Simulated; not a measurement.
# Mg2Cu4O6, revPBE: a self-consistent calculation at fixed positions

Program: an electronic-structure code (development build), plane waves with its own PAW datasets. The cell is strained, with displaced atoms. It was generated, and needn't be a real material.

## Input

Lengths are in Å, energies in eV and positions fractional. Keys for the starting density, mixing and convergence are left out.

```yaml
crystal:
  lattice:
    - [3.9422, 0.004409, 0.022863]
    - [0.010307, 9.418749, -0.146207]
    - [0.018233, -0.049882, 3.153768]
  atoms:
    - { symbol: Mg, position: [0.248781, 0.255869, 0.403551] }
    - { symbol: Mg, position: [0.750722, 0.752143, 0.635306] }
    - { symbol: Cu, position: [0.755119, 0.08756, 0.810506] }
    - { symbol: Cu, position: [0.743834, 0.409938, 0.819911] }
    - { symbol: Cu, position: [0.252662, 0.917786, 0.199927] }
    - { symbol: Cu, position: [0.255405, 0.595991, 0.169674] }
    - { symbol: O, position: [0.750821, 0.251904, 0.455689] }
    - { symbol: O, position: [0.23135, 0.74887, 0.53002] }
    - { symbol: O, position: [0.240897, 0.088384, 0.880144] }
    - { symbol: O, position: [0.229579, 0.417696, 0.87553] }
    - { symbol: O, position: [0.762588, 0.911076, 0.129694] }
    - { symbol: O, position: [0.760352, 0.595246, 0.131731] }
kpoints:
  mp_grid: { grid: [5, 2, 6], shift: [0.5, 0.5, 0.0] }
magnetization:
  spin_polarized: false
scf:
  occupations: { method: fermi_dirac, width: 0.0346 }
  lower_state_search: "off"
hamiltonian:
  pseudopotentials: { kind: paw }
  xc: revpbe
basis:
  ecutwfc: 420
```

## Result

- Free energy: -33778.0956 eV per cell, -2814.8413 eV per atom (its zero depends on the PAW datasets)
- Energy extrapolated to zero smearing: -33778.0839 eV per cell
- Valence electrons: 132
- k-points at the start of the run: 30
- Spin: not polarised

Electrons near each atom are the smooth valence density's integral over a sphere (radii in Å: Mg 1.40, Cu 1.40, O 0.95). The spheres may overlap, only waves up to 11 Å⁻¹ are summed, and the values aren't ionic charges.

| Atom | Electrons |
|---|---|
| Mg 1 | 9.65 |
| Mg 2 | 9.70 |
| Cu 3 | 19.06 |
| Cu 4 | 19.22 |
| Cu 5 | 19.12 |
| Cu 6 | 19.42 |
| O 7 | 5.78 |
| O 8 | 5.80 |
| O 9 | 5.71 |
| O 10 | 5.73 |
| O 11 | 5.71 |
| O 12 | 5.72 |

Long-wave Fourier components of the smooth valence density, as its integral over the cell times exp(-iG·r), in electrons:

| h k l | d, Å | Re | Im |
|---|---|---|---|
| 0 1 0 | 9.415 | 0.68 | 0.47 |
| 0 2 0 | 4.708 | 11.2 | -0.50 |
| 1 0 0 | 3.942 | 1.50 | 0.09 |
| 1 1 0 | 3.639 | 18.1 | 0.04 |
| 1 -1 0 | 3.633 | -16.3 | -0.16 |
| 0 0 1 | 3.152 | 16.6 | 0.70 |
| 0 3 0 | 3.138 | 5.29 | -0.45 |
| 1 2 0 | 3.026 | -1.45 | -0.95 |
| 1 -2 0 | 3.019 | 0.83 | -0.23 |
| 0 1 -1 | 3.018 | -25.5 | 2.27 |
| 0 1 1 | 2.962 | 21.0 | 0.08 |
| 0 2 -1 | 2.658 | 32.0 | -2.12 |
| 0 2 1 | 2.582 | 31.8 | -3.01 |
| 1 0 1 | 2.476 | -43.9 | 1.58 |

This state isn't known to be the ground state.
